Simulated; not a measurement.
# AgY, PBE: a self-consistent calculation at fixed positions

Program: an electronic-structure code (development build), plane waves with its own PAW datasets. The cell matches entry 1509565 of the Crystallography Open Database, at 0.980 times its volume per atom.

## Input

Lengths are in Å, energies in eV and positions fractional. Keys for the starting density, mixing and convergence are left out.

```yaml
crystal:
  lattice:
    - [3.594526, 0.0, 0.0]
    - [0.0, 3.594526, 0.0]
    - [0.0, 0.0, 3.594526]
  atoms:
    - { symbol: Ag, position: [0.0, 0.0, 0.0] }
    - { symbol: "Y", position: [0.5, 0.5, 0.5] }
kpoints:
  mp_grid: { grid: [5, 5, 5], shift: [0.0, 0.0, 0.0] }
magnetization:
  spin_polarized: false
scf:
  occupations: { method: fermi_dirac, width: 0.1301 }
  lower_state_search: "off"
hamiltonian:
  pseudopotentials: { kind: paw }
  xc: pbe
basis:
  ecutwfc: 420
```

## Result

- Free energy: -11439.9777 eV per cell, -5719.9889 eV per atom (its zero depends on the PAW datasets)
- Energy extrapolated to zero smearing: -11439.9444 eV per cell
- Valence electrons: 30
- k-points at the start of the run: 10
- Spin: not polarised

Electrons near each atom are the smooth valence density's integral over a sphere (radii in Å: Ag 1.40, Y 1.40). The spheres may overlap, only waves up to 11 Å⁻¹ are summed, and the values aren't ionic charges.

| Atom | Electrons |
|---|---|
| Ag 1 | 18.16 |
| Y 2 | 8.84 |

Long-wave Fourier components of the smooth valence density, as its integral over the cell times exp(-iG·r), in electrons:

| h k l | d, Å | Re | Im |
|---|---|---|---|
| 0 0 1 | 3.595 | 7.92 | 0.00 |
| 0 1 0 | 3.595 | 7.92 | 0.00 |
| 1 0 0 | 3.595 | 7.92 | 0.00 |
| 0 1 1 | 2.542 | 15.2 | 0.00 |
| 0 1 -1 | 2.542 | 15.2 | 0.00 |
| 1 0 1 | 2.542 | 15.2 | 0.00 |
| 1 0 -1 | 2.542 | 15.2 | 0.00 |
| 1 1 0 | 2.542 | 15.2 | 0.00 |
| 1 -1 0 | 2.542 | 15.2 | 0.00 |
| 1 1 1 | 2.075 | 5.53 | 0.00 |
| 1 1 -1 | 2.075 | 5.53 | 0.00 |
| 1 -1 1 | 2.075 | 5.53 | 0.00 |
| 1 -1 -1 | 2.075 | 5.53 | 0.00 |
| 0 0 2 | 1.797 | 9.28 | 0.00 |

This state isn't known to be the ground state.
